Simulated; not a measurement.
# Hf2S, PBE: a self-consistent calculation at fixed positions

Program: an electronic-structure code (development build), plane waves with its own PAW datasets. The cell is a known structure type with other elements put in, then strained and with its atoms displaced. It was generated, and needn't be a real material.

## Input

Lengths are in Å, energies in eV and positions fractional. Keys for the starting density, mixing and convergence are left out.

```yaml
crystal:
  lattice:
    - [0.005522, 3.097705, -0.027442]
    - [3.338042, 0.005522, 0.134703]
    - [1.429849, 1.600902, -5.849564]
  atoms:
    - { symbol: Hf, position: [0.343282, 0.320257, 0.320596] }
    - { symbol: Hf, position: [0.673861, 0.637954, 0.696774] }
    - { symbol: S, position: [0.003196, 0.988486, 0.982912] }
kpoints:
  mp_grid: { grid: [6, 6, 3], shift: [0.5, 0.0, 0.5] }
magnetization:
  spin_polarized: false
scf:
  occupations: { method: fermi_dirac }
  lower_state_search: "off"
hamiltonian:
  pseudopotentials: { kind: paw }
  xc: pbe
basis:
  ecutwfc: 420
```

## Result

- Free energy: -32346.4721 eV per cell, -10782.1574 eV per atom (its zero depends on the PAW datasets)
- Energy extrapolated to zero smearing: -32346.4345 eV per cell
- Valence electrons: 58
- k-points at the start of the run: 54
- Spin: not polarised

Electrons near each atom are the smooth valence density's integral over a sphere (radii in Å: Hf 1.40, S 1.32). The spheres may overlap, only waves up to 11 Å⁻¹ are summed, and the values aren't ionic charges.

| Atom | Electrons |
|---|---|
| Hf 1 | 23.88 |
| Hf 2 | 23.95 |
| S 3 | 5.40 |

Long-wave Fourier components of the smooth valence density, as its integral over the cell times exp(-iG·r), in electrons:

| h k l | d, Å | Re | Im |
|---|---|---|---|
| 0 0 1 | 5.888 | -12.8 | 1.50 |
| 0 1 0 | 3.275 | -16.7 | -2.34 |
| 0 1 1 | 3.138 | -17.5 | -1.07 |
| 1 0 1 | 3.008 | -18.2 | 2.49 |
| 1 0 0 | 2.983 | -14.8 | 0.93 |
| 0 0 2 | 2.944 | -21.6 | 3.25 |
| 0 1 -1 | 2.647 | 32.8 | 5.70 |
| 1 0 2 | 2.452 | 30.0 | -4.33 |
| 0 1 2 | 2.443 | 30.6 | 1.11 |
| 1 0 -1 | 2.411 | 30.6 | -0.18 |
| 1 1 1 | 2.273 | 28.9 | 0.85 |
| 1 -1 0 | 2.263 | 28.4 | -5.20 |
| 1 -1 1 | 2.162 | -7.61 | 2.13 |
| 1 1 0 | 2.151 | -10.6 | -0.83 |

This state isn't known to be the ground state.
